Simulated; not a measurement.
# Ba2O6TbSb, PBE: a self-consistent calculation at fixed positions

Program: an electronic-structure code (development build), plane waves with its own PAW datasets. The cell is strained, with displaced atoms. It was generated, and needn't be a real material.

## Input

Lengths are in Å, energies in eV and positions fractional. Keys for the starting density, mixing and convergence are left out.

```yaml
crystal:
  lattice:
    - [0.075576, 4.433209, 4.308077]
    - [4.230052, 0.075796, 4.307857]
    - [4.188702, 4.391639, 0.117145]
  atoms:
    - { symbol: Ba, position: [0.254945, 0.26129, 0.248376] }
    - { symbol: Ba, position: [0.752203, 0.749494, 0.743025] }
    - { symbol: O, position: [0.770427, 0.233651, 0.231237] }
    - { symbol: O, position: [0.222104, 0.778165, 0.234512] }
    - { symbol: O, position: [0.236952, 0.78031, 0.767539] }
    - { symbol: O, position: [0.767888, 0.230497, 0.761615] }
    - { symbol: O, position: [0.245159, 0.230545, 0.761008] }
    - { symbol: O, position: [0.766138, 0.779997, 0.227895] }
    - { symbol: Tb, position: [0.506117, 0.498456, 0.514464] }
    - { symbol: Sb, position: [0.996675, 0.995262, 0.007241] }
kpoints:
  mp_grid: { grid: [4, 4, 4], shift: [0.0, 0.5, 0.5] }
magnetization:
  spin_polarized: false
scf:
  occupations: { method: fermi_dirac }
  lower_state_search: "off"
hamiltonian:
  pseudopotentials: { kind: paw }
  xc: pbe
basis:
  ecutwfc: 420
```

## Result

- Free energy: -31736.8899 eV per cell, -3173.6890 eV per atom (its zero depends on the PAW datasets)
- Energy extrapolated to zero smearing: -31736.4428 eV per cell
- Valence electrons: 90
- k-points at the start of the run: 32
- Spin: not polarised

Electrons near each atom are the smooth valence density's integral over a sphere (radii in Å: Ba 1.40, O 0.95, Tb 1.40, Sb 1.40). The spheres may overlap, only waves up to 11 Å⁻¹ are summed, and the values aren't ionic charges.

| Atom | Electrons |
|---|---|
| Ba 1 | 7.35 |
| Ba 2 | 7.35 |
| O 3 | 5.73 |
| O 4 | 5.69 |
| O 5 | 5.76 |
| O 6 | 5.68 |
| O 7 | 5.67 |
| O 8 | 5.75 |
| Tb 9 | 17.00 |
| Sb 10 | 14.19 |

Long-wave Fourier components of the smooth valence density, as its integral over the cell times exp(-iG·r), in electrons:

| h k l | d, Å | Re | Im |
|---|---|---|---|
| 1 1 1 | 5.026 | 1.24 | 1.67 |
| 0 1 0 | 4.911 | 0.94 | 0.03 |
| 1 0 0 | 4.905 | -0.20 | 0.80 |
| 0 0 1 | 4.844 | -0.39 | 0.89 |
| 1 0 1 | 4.373 | 25.0 | -2.88 |
| 1 1 0 | 4.247 | 25.0 | 0.82 |
| 0 1 1 | 4.170 | 25.0 | -0.98 |
| 2 1 1 | 3.089 | 18.8 | -2.62 |
| 1 1 2 | 3.029 | 18.4 | -2.56 |
| 1 2 1 | 3.018 | 18.8 | 0.02 |
| 1 -1 0 | 3.007 | 18.7 | -1.28 |
| 0 1 -1 | 3.006 | 18.6 | 1.94 |
| 1 0 -1 | 2.935 | 17.9 | 1.89 |
| 2 1 2 | 2.651 | -3.25 | 2.20 |

This state isn't known to be the ground state.
